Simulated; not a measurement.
# Bi2S, r2SCAN: a self-consistent calculation at fixed positions

Program: an electronic-structure code (development build), plane waves with its own PAW datasets. The cell is a known structure type with other elements put in, at an estimated volume. It was generated, and needn't be a real material.

## Input

Lengths are in Å, energies in eV and positions fractional. Keys for the starting density, mixing and convergence are left out.

```yaml
crystal:
  lattice:
    - [0.0, 3.922391, 3.922391]
    - [3.922391, 0.0, 3.922391]
    - [3.922391, 3.922391, 0.0]
  atoms:
    - { symbol: Bi, position: [0.25, 0.25, 0.25] }
    - { symbol: Bi, position: [0.75, 0.75, 0.75] }
    - { symbol: S, position: [0.0, 0.0, 0.0] }
kpoints:
  mp_grid: { grid: [4, 4, 4], shift: [0.0, 0.0, 0.0] }
magnetization:
  spin_polarized: false
scf:
  occupations: { method: fermi_dirac, width: 0.078 }
  lower_state_search: "off"
hamiltonian:
  pseudopotentials: { kind: paw }
  xc: r2scan
basis:
  ecutwfc: 500
```

## Result

- Free energy: -25725.4208 eV per cell, -8575.1403 eV per atom (its zero depends on the PAW datasets)
- Energy extrapolated to zero smearing: -25725.3697 eV per cell
- Valence electrons: 36
- k-points at the start of the run: 8
- Spin: not polarised

Electrons near each atom are the smooth valence density's integral over a sphere (radii in Å: Bi 1.40, S 1.32). The spheres may overlap, only waves up to 11 Å⁻¹ are summed, and the values aren't ionic charges.

| Atom | Electrons |
|---|---|
| Bi 1 | 12.55 |
| Bi 2 | 12.55 |
| S 3 | 4.94 |

Long-wave Fourier components of the smooth valence density, as its integral over the cell times exp(-iG·r), in electrons:

| h k l | d, Å | Re | Im |
|---|---|---|---|
| 0 0 1 | 4.529 | 4.21 | 0.00 |
| 0 1 0 | 4.529 | 4.21 | 0.00 |
| 1 0 0 | 4.529 | 4.21 | 0.00 |
| 1 1 1 | 4.529 | 4.21 | 0.00 |
| 0 1 1 | 3.922 | -16.1 | 0.00 |
| 1 0 1 | 3.922 | -16.1 | 0.00 |
| 1 1 0 | 3.922 | -16.1 | 0.00 |
| 0 1 -1 | 2.773 | 16.5 | 0.00 |
| 1 0 -1 | 2.773 | 16.5 | 0.00 |
| 1 1 2 | 2.773 | 16.5 | 0.00 |
| 1 2 1 | 2.773 | 16.5 | 0.00 |
| 1 -1 0 | 2.773 | 16.5 | 0.00 |
| 2 1 1 | 2.773 | 16.5 | 0.00 |
| 0 1 2 | 2.365 | 1.39 | 0.00 |

This state isn't known to be the ground state.
